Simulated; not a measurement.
# F6In2, HSE06: a self-consistent calculation at fixed positions

Program: an electronic-structure code (development build), plane waves with its own PAW datasets. The cell is strained, with displaced atoms. It was generated, and needn't be a real material.

## Input

Lengths are in Å, energies in eV and positions fractional. Keys for the starting density, mixing and convergence are left out.

```yaml
crystal:
  lattice:
    - [1.261751, -4.276716, -0.062348]
    - [0.082155, 2.327353, -3.848105]
    - [6.181343, 4.480229, 0.029338]
  atoms:
    - { symbol: F, position: [0.866757, 0.699919, 0.794375] }
    - { symbol: F, position: [0.30276, 0.321678, 0.742708] }
    - { symbol: F, position: [0.675619, 0.193932, 0.76941] }
    - { symbol: F, position: [0.1444, 0.26121, 0.242758] }
    - { symbol: F, position: [0.784364, 0.671375, 0.264449] }
    - { symbol: F, position: [0.360927, 0.826523, 0.259983] }
    - { symbol: In, position: [0.032338, 0.021463, 0.003116] }
    - { symbol: In, position: [0.549665, 0.533363, 0.533359] }
kpoints:
  mp_grid: { grid: [3, 3, 2], shift: [0, 0, 0] }
magnetization:
  spin_polarized: false
scf:
  occupations: { method: gaussian, width: 0.0772 }
hamiltonian:
  pseudopotentials: { kind: paw }
  xc: hse06
basis:
  ecutwfc: 420
```

## Result

The hybrid ran on the mesh above. Its free energy and density were then corrected to a 5×5×3 mesh, by adding the change that a PBE run showed between the two meshes.

- Free energy: -16048.0026 eV per cell, -2006.0003 eV per atom (its zero depends on the PAW datasets)
- Valence electrons: 68
- k-points at the start of the run: 10
- Spin: not polarised

Electrons near each atom are the smooth valence density's integral over a sphere (radii in Å: F 0.96, In 1.40). The spheres may overlap, only waves up to 11 Å⁻¹ are summed, and the values aren't ionic charges.

| Atom | Electrons |
|---|---|
| F 1 | 6.75 |
| F 2 | 6.79 |
| F 3 | 6.79 |
| F 4 | 6.68 |
| F 5 | 6.68 |
| F 6 | 6.71 |
| In 7 | 11.01 |
| In 8 | 11.25 |

Long-wave Fourier components of the smooth valence density, as its integral over the cell times exp(-iG·r), in electrons:

| h k l | d, Å | Re | Im |
|---|---|---|---|
| 0 0 1 | 7.069 | 1.91 | 1.66 |
| 0 1 0 | 3.878 | -2.86 | -0.09 |
| 1 0 0 | 3.819 | 0.83 | 1.63 |
| 1 -1 -1 | 3.816 | -6.42 | -2.23 |
| 1 0 -1 | 3.718 | 25.7 | 1.15 |
| 0 1 1 | 3.706 | 26.4 | -6.61 |
| 1 -1 0 | 3.566 | 22.8 | -5.13 |
| 0 0 2 | 3.534 | -19.1 | 1.65 |
| 1 -1 -2 | 3.182 | 5.88 | 5.66 |
| 0 1 -1 | 3.159 | 5.83 | 0.88 |
| 1 0 1 | 3.088 | 8.24 | -5.62 |
| 1 0 -2 | 2.935 | 4.67 | -2.82 |
| 0 1 2 | 2.897 | -0.40 | 4.10 |
| 1 -1 1 | 2.789 | 5.84 | 0.46 |

This state isn't known to be the ground state.
